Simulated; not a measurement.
# Pd3Ru, r2SCAN: a self-consistent calculation at fixed positions

Program: an electronic-structure code (development build), plane waves with its own PAW datasets. The cell is a known structure type with other elements put in, then strained and with its atoms displaced. It was generated, and needn't be a real material.

## Input

Lengths are in Å, energies in eV and positions fractional. Keys for the starting density, mixing and convergence are left out.

```yaml
crystal:
  lattice:
    - [3.884103, 0.128054, -0.050314]
    - [0.128054, 3.942235, 0.002195]
    - [-0.050314, 0.002195, 4.008638]
  atoms:
    - { symbol: Pd, position: [0.970929, 0.525191, 0.515222] }
    - { symbol: Pd, position: [0.518238, 0.992117, 0.497905] }
    - { symbol: Pd, position: [0.502932, 0.495437, 0.999254] }
    - { symbol: Ru, position: [0.994019, 0.000458, 0.008134] }
kpoints:
  mp_grid: { grid: [5, 5, 5], shift: [0.5, 0.0, 0.0] }
magnetization:
  spin_polarized: false
scf:
  occupations: { method: fermi_dirac }
  lower_state_search: "off"
hamiltonian:
  pseudopotentials: { kind: paw }
  xc: r2scan
basis:
  ecutwfc: 500
```

## Result

- Free energy: -26846.6293 eV per cell, -6711.6573 eV per atom (its zero depends on the PAW datasets)
- Energy extrapolated to zero smearing: -26846.5196 eV per cell
- Valence electrons: 70
- k-points at the start of the run: 63
- Spin: not polarised

Electrons near each atom are the smooth valence density's integral over a sphere (radii in Å: Pd 1.40, Ru 1.40). The spheres may overlap, only waves up to 11 Å⁻¹ are summed, and the values aren't ionic charges.

| Atom | Electrons |
|---|---|
| Pd 1 | 17.41 |
| Pd 2 | 17.41 |
| Pd 3 | 17.38 |
| Ru 4 | 14.96 |

Long-wave Fourier components of the smooth valence density, as its integral over the cell times exp(-iG·r), in electrons:

| h k l | d, Å | Re | Im |
|---|---|---|---|
| 0 0 1 | 4.008 | -2.05 | 0.61 |
| 0 1 0 | 3.936 | -1.93 | 2.44 |
| 1 0 0 | 3.877 | -2.24 | 4.76 |
| 1 1 0 | 2.857 | -1.98 | 0.91 |
| 1 0 -1 | 2.823 | -1.69 | -3.40 |
| 0 1 1 | 2.811 | -2.33 | -4.33 |
| 0 1 -1 | 2.805 | -2.02 | -0.92 |
| 1 0 1 | 2.752 | -2.00 | -2.00 |
| 1 -1 0 | 2.676 | -1.23 | -1.95 |
| 1 1 -1 | 2.345 | 34.6 | 1.05 |
| 1 1 1 | 2.308 | 34.0 | -1.09 |
| 1 -1 -1 | 2.245 | 31.9 | 2.32 |
| 1 -1 1 | 2.206 | 31.8 | 0.35 |
| 0 0 2 | 2.004 | 27.9 | -1.74 |

This state isn't known to be the ground state.
